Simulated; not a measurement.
# P4K4Pd2, PBE: a self-consistent calculation at fixed positions

Program: an electronic-structure code (development build), plane waves with its own PAW datasets. The cell is a slab in vacuum. It was generated, and needn't be a real material.

## Input

Lengths are in Å, energies in eV and positions fractional. Keys for the starting density, mixing and convergence are left out.

```yaml
crystal:
  lattice:
    - [8.54423, 0.0, 0.0]
    - [2.196335, -7.065699, 0.0]
    - [0.0, 0.0, 11.603606]
  atoms:
    - { symbol: P, position: [0.111743, 0.916594, 0.283905] }
    - { symbol: P, position: [0.602702, 0.342509, 0.262168] }
    - { symbol: P, position: [0.280991, 0.221925, 0.031522] }
    - { symbol: P, position: [0.970139, 0.853612, 0.170193] }
    - { symbol: K, position: [0.18975, 0.325745, 0.341124] }
    - { symbol: K, position: [0.533117, 0.935141, 0.204] }
    - { symbol: Pd, position: [0.124702, 0.049237, 0.09814] }
    - { symbol: Pd, position: [0.859248, 0.137943, 0.270598] }
    - { symbol: K, position: [0.831413, 0.61168, 0.070605] }
    - { symbol: K, position: [0.388824, 0.487161, 0.111049] }
kpoints:
  mp_grid: { grid: [3, 3, 1], shift: [0.5, 0.5, 0.0] }
magnetization:
  spin_polarized: false
scf:
  occupations: { method: fermi_dirac }
  lower_state_search: "off"
hamiltonian:
  pseudopotentials: { kind: paw }
  xc: pbe
basis:
  ecutwfc: 420
```

## Result

- Free energy: -23117.7681 eV per cell, -2311.7768 eV per atom (its zero depends on the PAW datasets)
- Energy extrapolated to zero smearing: -23117.6441 eV per cell
- Valence electrons: 92
- k-points at the start of the run: 5
- Spin: not polarised

Electrons near each atom are the smooth valence density's integral over a sphere (radii in Å: P 1.39, K 1.40, Pd 1.40). The spheres may overlap, only waves up to 11 Å⁻¹ are summed, and the values aren't ionic charges.

| Atom | Electrons |
|---|---|
| P 1 | 5.01 |
| P 2 | 4.41 |
| P 3 | 4.42 |
| P 4 | 5.07 |
| K 5 | 7.80 |
| K 6 | 7.83 |
| Pd 7 | 17.42 |
| Pd 8 | 17.48 |
| K 9 | 7.86 |
| K 10 | 8.05 |

Long-wave Fourier components of the smooth valence density, as its integral over the cell times exp(-iG·r), in electrons:

| h k l | d, Å | Re | Im |
|---|---|---|---|
| 0 0 1 | 11.604 | 29.6 | -66.2 |
| 1 0 0 | 8.159 | 18.8 | -6.61 |
| 0 1 0 | 7.066 | 21.1 | -19.8 |
| 1 0 1 | 6.674 | 5.23 | -21.3 |
| 1 0 -1 | 6.674 | 3.13 | 4.83 |
| 1 1 0 | 6.356 | 13.0 | -7.74 |
| 0 1 1 | 6.035 | -10.0 | -15.8 |
| 0 1 -1 | 6.035 | 21.0 | 21.9 |
| 0 0 2 | 5.802 | -19.4 | -23.8 |
| 1 1 1 | 5.574 | -3.42 | -24.2 |
| 1 1 -1 | 5.574 | 2.08 | 6.67 |
| 1 0 2 | 4.728 | -8.14 | -14.8 |
| 1 0 -2 | 4.728 | 4.45 | -12.8 |
| 1 -1 0 | 4.696 | 22.8 | 3.93 |

This state isn't known to be the ground state.
